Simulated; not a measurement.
# SeSi6, r2SCAN: a self-consistent calculation at fixed positions

Program: an electronic-structure code (development build), plane waves with its own PAW datasets. The cell is a known structure type with other elements put in, then strained and with its atoms displaced. It was generated, and needn't be a real material.

## Input

Lengths are in Å, energies in eV and positions fractional. Keys for the starting density, mixing and convergence are left out.

```yaml
crystal:
  lattice:
    - [5.064388, 0.043216, -0.072095]
    - [0.043216, 5.120117, 0.017891]
    - [-0.072095, 0.017891, 5.037655]
  atoms:
    - { symbol: Se, position: [0.476606, 0.524368, 0.494519] }
    - { symbol: Si, position: [0.016407, 0.01875, 0.302642] }
    - { symbol: Si, position: [0.999929, 0.029941, 0.728164] }
    - { symbol: Si, position: [0.303868, 0.992283, 0.017564] }
    - { symbol: Si, position: [0.698638, 0.95887, 0.009712] }
    - { symbol: Si, position: [0.044385, 0.300147, 0.01996] }
    - { symbol: Si, position: [0.967316, 0.719347, 0.005688] }
kpoints:
  mp_grid: { grid: [4, 4, 4], shift: [0.0, 0.0, 0.0] }
magnetization:
  spin_polarized: false
scf:
  occupations: { method: cold, width: 0.1847 }
  lower_state_search: "off"
hamiltonian:
  pseudopotentials: { kind: paw }
  xc: r2scan
basis:
  ecutwfc: 500
```

## Result

- Free energy: -9298.7635 eV per cell, -1328.3948 eV per atom (its zero depends on the PAW datasets)
- Energy extrapolated to zero smearing: -9298.7634 eV per cell
- Valence electrons: 40
- k-points at the start of the run: 36
- Spin: not polarised

Electrons near each atom are the smooth valence density's integral over a sphere (radii in Å: Se 1.40, Si 1.40). The spheres may overlap, only waves up to 11 Å⁻¹ are summed, and the values aren't ionic charges.

| Atom | Electrons |
|---|---|
| Se 1 | 14.78 |
| Si 2 | 4.57 |
| Si 3 | 4.61 |
| Si 4 | 4.71 |
| Si 5 | 4.67 |
| Si 6 | 4.50 |
| Si 7 | 4.72 |

Long-wave Fourier components of the smooth valence density, as its integral over the cell times exp(-iG·r), in electrons:

| h k l | d, Å | Re | Im |
|---|---|---|---|
| 0 1 0 | 5.120 | -4.88 | 2.20 |
| 1 0 0 | 5.062 | -5.35 | -2.45 |
| 0 0 1 | 5.036 | -4.84 | -1.21 |
| 1 1 0 | 3.631 | 12.7 | -0.85 |
| 1 0 -1 | 3.623 | 14.0 | 1.43 |
| 0 1 1 | 3.603 | 14.0 | -0.91 |
| 0 1 -1 | 3.577 | 13.8 | -1.41 |
| 1 -1 0 | 3.569 | 14.3 | 4.03 |
| 1 0 1 | 3.520 | 13.1 | 2.04 |
| 1 1 -1 | 2.967 | -12.8 | 0.29 |
| 1 -1 -1 | 2.947 | -10.7 | -2.85 |
| 1 1 1 | 2.924 | -12.9 | -0.07 |
| 1 -1 1 | 2.878 | -10.5 | -3.43 |
| 0 2 0 | 2.560 | 10.6 | -2.75 |

This state isn't known to be the ground state.
